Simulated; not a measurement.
# N8W6, LDA: a self-consistent calculation at fixed positions

Program: an electronic-structure code (development build), plane waves with its own PAW datasets. The cell is a slab in vacuum. It was generated, and needn't be a real material.

## Input

Lengths are in Å, energies in eV and positions fractional. Keys for the starting density, mixing and convergence are left out.

```yaml
crystal:
  lattice:
    - [4.030318, 0.0, 0.0]
    - [0.038584, -3.925389, 0.0]
    - [0.0, 0.0, 20.94969491]
  atoms:
    - { symbol: "N", position: [0.494057, 0.490644, 0.45289608] }
    - { symbol: "N", position: [0.490742, 0.487591, 0.6416924] }
    - { symbol: "N", position: [0.005578, 0.999745, 0.45376396] }
    - { symbol: "N", position: [0.996561, 0.996561, 0.64264267] }
    - { symbol: "N", position: [0.00519, 0.49555, 0.35775499] }
    - { symbol: "N", position: [0.004479, 0.501373, 0.54754726] }
    - { symbol: "N", position: [0.509837, 0.005047, 0.35729284] }
    - { symbol: "N", position: [0.497342, 0.983708, 0.54673939] }
    - { symbol: W, position: [0.994369, 0.50204, 0.45199776] }
    - { symbol: W, position: [0.008707, 0.485143, 0.64143804] }
    - { symbol: W, position: [0.493717, 0.500402, 0.35938416] }
    - { symbol: W, position: [0.496938, 0.47602, 0.54784461] }
    - { symbol: W, position: [0.49663, 0.000889, 0.45307432] }
    - { symbol: W, position: [0.497347, 0.985207, 0.64270716] }
kpoints:
  mp_grid: { grid: [5, 5, 1], shift: [0.5, 0.5, 0.0] }
magnetization:
  spin_polarized: false
scf:
  occupations: { method: fermi_dirac }
hamiltonian:
  pseudopotentials: { kind: paw }
  xc: lda
basis:
  ecutwfc: 420
```

## Result

- Free energy: -63767.8000 eV per cell, -4554.8429 eV per atom (its zero depends on the PAW datasets)
- Energy extrapolated to zero smearing: -63767.6797 eV per cell
- Valence electrons: 124
- k-points at the start of the run: 13
- Spin: not polarised

Electrons near each atom are the smooth valence density's integral over a sphere (radii in Å: N 1.02, W 1.40). The spheres may overlap, only waves up to 11 Å⁻¹ are summed, and the values aren't ionic charges.

| Atom | Electrons |
|---|---|
| N 1 | 5.71 |
| N 2 | 5.52 |
| N 3 | 5.31 |
| N 4 | 5.28 |
| N 5 | 5.03 |
| N 6 | 5.26 |
| N 7 | 5.08 |
| N 8 | 5.34 |
| W 9 | 13.92 |
| W 10 | 13.60 |
| W 11 | 13.39 |
| W 12 | 13.98 |
| W 13 | 13.97 |
| W 14 | 13.53 |

Long-wave Fourier components of the smooth valence density, as its integral over the cell times exp(-iG·r), in electrons:

| h k l | d, Å | Re | Im |
|---|---|---|---|
| 0 0 1 | 20.950 | -96.9 | 6.78 |
| 0 0 2 | 10.475 | 36.3 | -5.48 |
| 0 0 3 | 6.983 | 14.7 | -4.14 |
| 0 0 4 | 5.237 | -27.5 | 14.8 |
| 0 0 5 | 4.190 | 7.92 | -19.0 |
| 1 0 0 | 4.030 | -18.7 | -1.61 |
| 1 0 1 | 3.958 | 15.2 | 5.41 |
| 1 0 -1 | 3.958 | 14.2 | -3.05 |
| 0 1 0 | 3.925 | -18.2 | -1.58 |
| 0 1 1 | 3.858 | 14.7 | 5.71 |
| 0 1 -1 | 3.858 | 14.2 | -3.01 |
| 1 0 2 | 3.761 | -6.39 | -3.80 |
| 1 0 -2 | 3.761 | -5.07 | 3.36 |
| 0 1 2 | 3.676 | -6.14 | -4.48 |

This state isn't known to be the ground state.
